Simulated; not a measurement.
# Ba2Au2Sb2, PBE: a self-consistent calculation at fixed positions

Program: an electronic-structure code (development build), plane waves with its own PAW datasets. The cell is strained, with displaced atoms. It was generated, and needn't be a real material.

## Input

Lengths are in Å, energies in eV and positions fractional. Keys for the starting density, mixing and convergence are left out.

```yaml
crystal:
  lattice:
    - [2.514342, 4.169831, 0.077814]
    - [-2.415014, 4.112484, 0.066975]
    - [0.021257, 0.163935, 9.556665]
  atoms:
    - { symbol: Ba, position: [0.991158, 0.009682, 0.003635] }
    - { symbol: Ba, position: [0.979393, 0.102279, 0.498688] }
    - { symbol: Au, position: [0.356538, 0.286061, 0.279275] }
    - { symbol: Au, position: [0.651592, 0.670991, 0.75747] }
    - { symbol: Sb, position: [0.33273, 0.296354, 0.74729] }
    - { symbol: Sb, position: [0.655894, 0.666312, 0.27048] }
kpoints:
  mp_grid: { grid: [4, 4, 2], shift: [0.5, 0.0, 0.5] }
magnetization:
  spin_polarized: false
scf:
  occupations: { method: fermi_dirac }
  lower_state_search: "off"
hamiltonian:
  pseudopotentials: { kind: paw }
  xc: pbe
basis:
  ecutwfc: 420
```

## Result

- Free energy: -51171.7091 eV per cell, -8528.6182 eV per atom (its zero depends on the PAW datasets)
- Energy extrapolated to zero smearing: -51171.7012 eV per cell
- Valence electrons: 88
- k-points at the start of the run: 16
- Spin: not polarised

Electrons near each atom are the smooth valence density's integral over a sphere (radii in Å: Ba 1.40, Au 1.40, Sb 1.40). The spheres may overlap, only waves up to 11 Å⁻¹ are summed, and the values aren't ionic charges.

| Atom | Electrons |
|---|---|
| Ba 1 | 7.32 |
| Ba 2 | 7.39 |
| Au 3 | 17.88 |
| Au 4 | 17.84 |
| Sb 5 | 13.18 |
| Sb 6 | 13.21 |

Long-wave Fourier components of the smooth valence density, as the integral over the cell of the density times exp(-iG·r), in electrons:

| h k l | d, Å | Re | Im |
|---|---|---|---|
| 0 0 1 | 9.552 | -4.55 | 0.14 |
| 0 0 2 | 4.776 | -41.1 | 9.54 |
| 1 0 0 | 4.279 | -18.7 | 1.07 |
| 0 1 0 | 4.191 | -9.37 | -6.08 |
| 1 1 0 | 4.138 | -18.1 | -6.37 |
| 1 0 1 | 3.936 | -2.13 | 2.11 |
| 1 0 -1 | 3.875 | 6.27 | 0.34 |
| 0 1 1 | 3.858 | -4.48 | 3.31 |
| 1 1 1 | 3.846 | 8.71 | 0.51 |
| 0 1 -1 | 3.818 | 8.36 | 6.21 |
| 1 1 -1 | 3.750 | -3.43 | 1.23 |
| 1 0 2 | 3.221 | 32.0 | -4.41 |
| 0 0 3 | 3.184 | 8.63 | -2.73 |
| 1 1 2 | 3.183 | 30.0 | -2.69 |

This state isn't known to be the ground state.
